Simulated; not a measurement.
# HgAg2I4, r2SCAN: a self-consistent calculation at fixed positions

Program: an electronic-structure code (development build), plane waves with its own PAW datasets. The cell is strained, with displaced atoms. It was generated, and needn't be a real material.

## Input

Lengths are in Å, energies in eV and positions fractional. Keys for the starting density, mixing and convergence are left out.

```yaml
crystal:
  lattice:
    - [-0.062073, 6.286999, 0.000381]
    - [6.24224, -0.062073, 0.071195]
    - [3.018894, 3.112081, -6.223755]
  atoms:
    - { symbol: Hg, position: [0.994011, 0.97298, 0.006795] }
    - { symbol: Ag, position: [0.495464, 0.500874, 0.987311] }
    - { symbol: I, position: [0.351548, 0.379035, 0.737815] }
    - { symbol: I, position: [0.617194, 0.111956, 0.25084] }
    - { symbol: I, position: [0.890169, 0.880216, 0.732514] }
    - { symbol: I, position: [0.13208, 0.614788, 0.254346] }
    - { symbol: Ag, position: [0.758001, 0.260949, 0.504839] }
kpoints:
  mp_grid: { grid: [3, 3, 3], shift: [0.0, 0.5, 0.5] }
magnetization:
  spin_polarized: false
scf:
  occupations: { method: fermi_dirac, width: 0.0663 }
  lower_state_search: "off"
hamiltonian:
  pseudopotentials: { kind: paw }
  xc: r2scan
basis:
  ecutwfc: 500
```

## Result

- Free energy: -59149.7569 eV per cell, -8449.9653 eV per atom (its zero depends on the PAW datasets)
- Energy extrapolated to zero smearing: -59149.7569 eV per cell
- Valence electrons: 126
- k-points at the start of the run: 14
- Spin: not polarised

Electrons near each atom are the smooth valence density's integral over a sphere (radii in Å: Hg 1.40, Ag 1.40, I 1.40). The spheres may overlap, only waves up to 11 Å⁻¹ are summed, and the values aren't ionic charges.

| Atom | Electrons |
|---|---|
| Hg 1 | 18.65 |
| Ag 2 | 18.07 |
| I 3 | 15.15 |
| I 4 | 15.13 |
| I 5 | 15.16 |
| I 6 | 15.17 |
| Ag 7 | 18.10 |

Long-wave Fourier components of the smooth valence density, as the integral over the cell of the density times exp(-iG·r), in electrons:

| h k l | d, Å | Re | Im |
|---|---|---|---|
| 0 0 1 | 6.258 | 14.3 | 1.00 |
| 0 1 0 | 5.636 | -0.67 | -13.5 |
| 1 0 0 | 5.619 | 2.85 | 13.5 |
| 1 0 1 | 5.616 | -0.06 | -14.9 |
| 0 1 1 | 5.535 | 2.18 | 16.8 |
| 1 -1 0 | 4.473 | 15.4 | 1.45 |
| 1 1 1 | 4.385 | 15.6 | 5.68 |
| 1 -1 1 | 3.667 | 41.3 | 45.5 |
| 1 1 0 | 3.619 | 40.6 | 47.9 |
| 1 -1 -1 | 3.612 | 40.4 | -47.5 |
| 1 1 2 | 3.564 | 46.9 | -43.8 |
| 0 1 -1 | 3.506 | -0.09 | 17.7 |
| 1 0 -1 | 3.477 | -2.12 | -14.6 |
| 1 0 2 | 3.475 | 1.20 | 12.6 |

This state isn't known to be the ground state.
